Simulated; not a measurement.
# N8, a composed functional: a self-consistent calculation at fixed positions

Program: an electronic-structure code (development build), plane waves with its own PAW datasets. The cell is strained, with displaced atoms. It was generated, and needn't be a real material.

## Input

Lengths are in Å, energies in eV and positions fractional. Keys for the starting density, mixing and convergence are left out.

```yaml
crystal:
  lattice:
    - [5.85797182, -0.03575582, 0.00099705]
    - [-0.03575582, 5.97060359, -0.04455949]
    - [0.00099705, -0.04455949, 5.70855432]
  atoms:
    - { symbol: "N", position: [0.05271952, 0.05210896, 0.04749313] }
    - { symbol: "N", position: [0.44667498, 0.94552344, 0.55393207] }
    - { symbol: "N", position: [0.55789613, 0.45052923, 0.94646993] }
    - { symbol: "N", position: [0.94068823, 0.55605795, 0.44939382] }
    - { symbol: "N", position: [0.94692928, 0.95222308, 0.94697793] }
    - { symbol: "N", position: [0.55341108, 0.05022903, 0.44765318] }
    - { symbol: "N", position: [0.43718059, 0.55823215, 0.06276393] }
    - { symbol: "N", position: [0.05022432, 0.44337833, 0.56061823] }
kpoints:
  mp_grid: { grid: [3, 3, 3], shift: [0.0, 0.0, 0.0] }
magnetization:
  spin_polarized: false
scf:
  occupations: { method: cold, width: 0.1901 }
  lower_state_search: "off"
hamiltonian:
  pseudopotentials: { kind: paw }
  xc: { exchange: r2scan, correlation: pbesol }
basis:
  ecutwfc: 500
```

## Result

- Free energy: -3086.0800 eV per cell, -385.7600 eV per atom (its zero depends on the PAW datasets)
- Energy extrapolated to zero smearing: -3086.0800 eV per cell
- Valence electrons: 40
- k-points at the start of the run: 14
- Spin: not polarised

Electrons near each atom are the smooth valence density's integral over a sphere (radii in Å: N 1.02). The spheres may overlap, only waves up to 11 Å⁻¹ are summed, and the values aren't ionic charges.

| Atom | Electrons |
|---|---|
| N 1 | 5.85 |
| N 2 | 5.65 |
| N 3 | 5.31 |
| N 4 | 5.40 |
| N 5 | 5.85 |
| N 6 | 5.65 |
| N 7 | 5.31 |
| N 8 | 5.40 |

Long-wave Fourier components of the smooth valence density, as its integral over the cell times exp(-iG·r), in electrons:

| h k l | d, Å | Re | Im |
|---|---|---|---|
| 0 1 0 | 5.970 | 0.18 | 0.21 |
| 1 0 0 | 5.858 | 0.13 | 0.12 |
| 0 0 1 | 5.708 | 0.01 | 0.21 |
| 1 -1 0 | 4.207 | -0.08 | 0.32 |
| 0 1 -1 | 4.157 | -0.14 | -0.17 |
| 1 1 0 | 4.156 | 0.08 | -0.49 |
| 0 1 1 | 4.095 | 0.36 | 0.06 |
| 1 0 1 | 4.088 | 0.28 | 0.20 |
| 1 0 -1 | 4.088 | 0.48 | -0.82 |
| 1 -1 1 | 3.404 | 23.5 | 0.17 |
| 1 1 -1 | 3.377 | 23.4 | 0.38 |
| 1 -1 -1 | 3.369 | 23.2 | 0.54 |
| 1 1 1 | 3.343 | 23.7 | -0.21 |
| 0 2 0 | 2.985 | 20.0 | -0.26 |

This state isn't known to be the ground state.
